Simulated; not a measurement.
# Au3Pr3In3, r2SCAN: a self-consistent calculation at fixed positions

Program: an electronic-structure code (development build), plane waves with its own PAW datasets. The cell is a known structure type with other elements put in, at an estimated volume. It was generated, and needn't be a real material.

## Input

Lengths are in Å, energies in eV and positions fractional. Keys for the starting density, mixing and convergence are left out.

```yaml
crystal:
  lattice:
    - [7.725473, 0.0, 0.0]
    - [-3.862737, 6.690461, 0.0]
    - [0.0, 0.0, 3.993167]
  atoms:
    - { symbol: Au, position: [0.0, 0.0, 0.5] }
    - { symbol: Au, position: [0.3333, 0.6667, 0.0] }
    - { symbol: Au, position: [0.6667, 0.3333, 0.0] }
    - { symbol: Pr, position: [0.595, 0.0, 0.5] }
    - { symbol: Pr, position: [0.405, 0.405, 0.5] }
    - { symbol: Pr, position: [0.0, 0.595, 0.5] }
    - { symbol: In, position: [0.255, 0.0, 0.0] }
    - { symbol: In, position: [0.745, 0.745, 0.0] }
    - { symbol: In, position: [0.0, 0.255, 0.0] }
kpoints:
  mp_grid: { grid: [3, 3, 5], shift: [0.0, 0.0, 0.5] }
magnetization:
  spin_polarized: false
scf:
  occupations: { method: fermi_dirac, width: 0.0616 }
  lower_state_search: standard
hamiltonian:
  pseudopotentials: { kind: paw }
  xc: r2scan
basis:
  ecutwfc: 500
```

## Result

- Free energy: -77174.5427 eV per cell, -8574.9492 eV per atom (its zero depends on the PAW datasets)
- Energy extrapolated to zero smearing: -77174.2834 eV per cell
- Valence electrons: 135
- k-points at the start of the run: 23 (the crystal's symmetry wasn't imposed)
- Spin: not polarised

Electrons near each atom are the smooth valence density's integral over a sphere (radii in Å: Au 1.40, Pr 1.40, In 1.40). The spheres may overlap, only waves up to 11 Å⁻¹ are summed, and the values aren't ionic charges.

| Atom | Electrons |
|---|---|
| Au 1 | 18.06 |
| Au 2 | 18.02 |
| Au 3 | 18.02 |
| Pr 4 | 10.43 |
| Pr 5 | 10.43 |
| Pr 6 | 10.43 |
| In 7 | 11.60 |
| In 8 | 11.60 |
| In 9 | 11.60 |

Long-wave Fourier components of the smooth valence density, as its integral over the cell times exp(-iG·r), in electrons:

| h k l | d, Å | Re | Im |
|---|---|---|---|
| 0 1 0 | 6.691 | 3.75 | 0.00 |
| 1 -1 0 | 6.691 | 3.73 | 0.00 |
| 1 0 0 | 6.691 | 3.75 | 0.00 |
| 0 0 1 | 3.993 | 19.1 | 0.00 |
| 1 -2 0 | 3.863 | 22.9 | -3.46 |
| 1 1 0 | 3.863 | 22.9 | -3.46 |
| 2 -1 0 | 3.863 | 22.9 | 3.46 |
| 0 1 1 | 3.429 | -13.9 | 0.01 |
| 0 1 -1 | 3.429 | -13.9 | 0.00 |
| 1 -1 1 | 3.429 | -13.9 | 0.00 |
| 1 -1 -1 | 3.429 | -13.9 | 0.00 |
| 1 0 1 | 3.429 | -13.9 | 0.01 |
| 1 0 -1 | 3.429 | -13.9 | 0.00 |
| 0 2 0 | 3.345 | 2.78 | 0.00 |

This state isn't known to be the ground state.
